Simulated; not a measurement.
# Zn2Sc2, a composed functional: a self-consistent calculation at fixed positions

Program: an electronic-structure code (development build), plane waves with its own PAW datasets. The cell is a known structure type with other elements put in, at an estimated volume, with no exact symmetry. It was generated, and needn't be a real material.

## Input

Lengths are in Å, energies in eV and positions fractional. Keys for the starting density, mixing and convergence are left out.

```yaml
crystal:
  lattice:
    - [6.60455946, 0.00059532, -0.01145611]
    - [0.00029716, 3.30161488, -0.00948806]
    - [-0.00572805, -0.00948806, 3.30545792]
  atoms:
    - { symbol: Zn, position: [0.251589, 0.479815, 0.509904] }
    - { symbol: Zn, position: [0.745066, 0.487003, 0.491318] }
    - { symbol: Sc, position: [0.00089, 0.969137, 0.02784] }
    - { symbol: Sc, position: [0.497385, 0.985874, 5.4e-05] }
kpoints:
  mp_grid: { grid: [3, 5, 5], shift: [0.0, 0.5, 0.0] }
magnetization:
  spin_polarized: false
scf:
  occupations: { method: cold, width: 0.0623 }
  lower_state_search: "off"
hamiltonian:
  pseudopotentials: { kind: paw }
  xc: { exchange: { pbe: 0.68, rpw86: 0.32 }, correlation: pbe }
basis:
  ecutwfc: 420
```

## Result

- Free energy: -10942.6937 eV per cell, -2735.6734 eV per atom (its zero depends on the PAW datasets)
- Energy extrapolated to zero smearing: -10942.6930 eV per cell
- Valence electrons: 46
- k-points at the start of the run: 38
- Spin: not polarised

Electrons near each atom are the smooth valence density's integral over a sphere (radii in Å: Zn 1.40, Sc 1.40). The spheres may overlap, only waves up to 11 Å⁻¹ are summed, and the values aren't ionic charges.

| Atom | Electrons |
|---|---|
| Zn 1 | 11.40 |
| Zn 2 | 11.38 |
| Sc 3 | 9.49 |
| Sc 4 | 9.50 |

Long-wave Fourier components of the smooth valence density, as its integral over the cell times exp(-iG·r), in electrons:

| h k l | d, Å | Re | Im |
|---|---|---|---|
| 1 0 0 | 6.604 | -0.45 | -0.22 |
| 0 0 1 | 3.305 | -4.30 | -1.13 |
| 2 0 0 | 3.302 | -4.19 | -0.23 |
| 0 1 0 | 3.302 | -4.25 | 0.07 |
| 1 0 -1 | 2.960 | -0.73 | 0.94 |
| 1 1 0 | 2.953 | -0.12 | 0.51 |
| 1 -1 0 | 2.953 | 0.61 | -0.85 |
| 1 0 1 | 2.952 | 1.22 | -1.21 |
| 0 1 -1 | 2.343 | 23.7 | 3.75 |
| 2 0 -1 | 2.340 | 24.1 | 1.32 |
| 2 1 0 | 2.335 | 23.9 | 3.27 |
| 2 -1 0 | 2.335 | 23.9 | -2.46 |
| 2 0 1 | 2.332 | 23.9 | -0.50 |
| 0 1 1 | 2.329 | 24.0 | 1.96 |

This state isn't known to be the ground state.
